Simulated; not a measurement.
# V3BTb, a composed functional: a self-consistent calculation at fixed positions

Program: an electronic-structure code (development build), plane waves with its own PAW datasets. The cell is a known structure type with other elements put in, at an estimated volume. It was generated, and needn't be a real material.

## Input

Lengths are in Å, energies in eV and positions fractional. Keys for the starting density, mixing and convergence are left out.

```yaml
crystal:
  lattice:
    - [4.11910537, 0.0, 0.0]
    - [0.0, 4.11910537, 0.0]
    - [0.0, 0.0, 4.11910537]
  atoms:
    - { symbol: V, position: [0.0, 0.5, 0.5] }
    - { symbol: V, position: [0.5, 0.0, 0.5] }
    - { symbol: V, position: [0.5, 0.5, 0.0] }
    - { symbol: B, position: [0.5, 0.5, 0.5] }
    - { symbol: Tb, position: [0.0, 0.0, 0.0] }
kpoints:
  mp_grid: { grid: [5, 5, 5], shift: [0.0, 0.0, 0.0] }
magnetization:
  spin_polarized: false
scf:
  occupations: { method: fermi_dirac }
  lower_state_search: "off"
hamiltonian:
  pseudopotentials: { kind: paw }
  xc: { exchange: rpbe, correlation: lda }
basis:
  ecutwfc: 420
```

## Result

- Free energy: -19006.8370 eV per cell, -3801.3674 eV per atom (its zero depends on the PAW datasets)
- Energy extrapolated to zero smearing: -19006.5851 eV per cell
- Valence electrons: 61
- k-points at the start of the run: 10
- Spin: not polarised

Electrons near each atom are the smooth valence density's integral over a sphere (radii in Å: V 1.40, B 1.15, Tb 1.40). The spheres may overlap, only waves up to 11 Å⁻¹ are summed, and the values aren't ionic charges.

| Atom | Electrons |
|---|---|
| V 1 | 12.55 |
| V 2 | 12.55 |
| V 3 | 12.55 |
| B 4 | 3.51 |
| Tb 5 | 17.28 |

Long-wave Fourier components of the smooth valence density, as its integral over the cell times exp(-iG·r), in electrons:

| h k l | d, Å | Re | Im |
|---|---|---|---|
| 0 0 1 | 4.119 | 2.05 | 0.00 |
| 0 1 0 | 4.119 | 2.05 | 0.00 |
| 1 0 0 | 4.119 | 2.05 | 0.00 |
| 0 1 1 | 2.913 | 4.70 | 0.00 |
| 0 1 -1 | 2.913 | 4.70 | 0.00 |
| 1 0 1 | 2.913 | 4.70 | 0.00 |
| 1 0 -1 | 2.913 | 4.70 | 0.00 |
| 1 1 0 | 2.913 | 4.70 | 0.00 |
| 1 -1 0 | 2.913 | 4.70 | 0.00 |
| 1 1 1 | 2.378 | 29.0 | 0.00 |
| 1 1 -1 | 2.378 | 29.0 | 0.00 |
| 1 -1 1 | 2.378 | 29.0 | 0.00 |
| 1 -1 -1 | 2.378 | 29.0 | 0.00 |
| 0 0 2 | 2.060 | 26.3 | 0.00 |

This state isn't known to be the ground state.
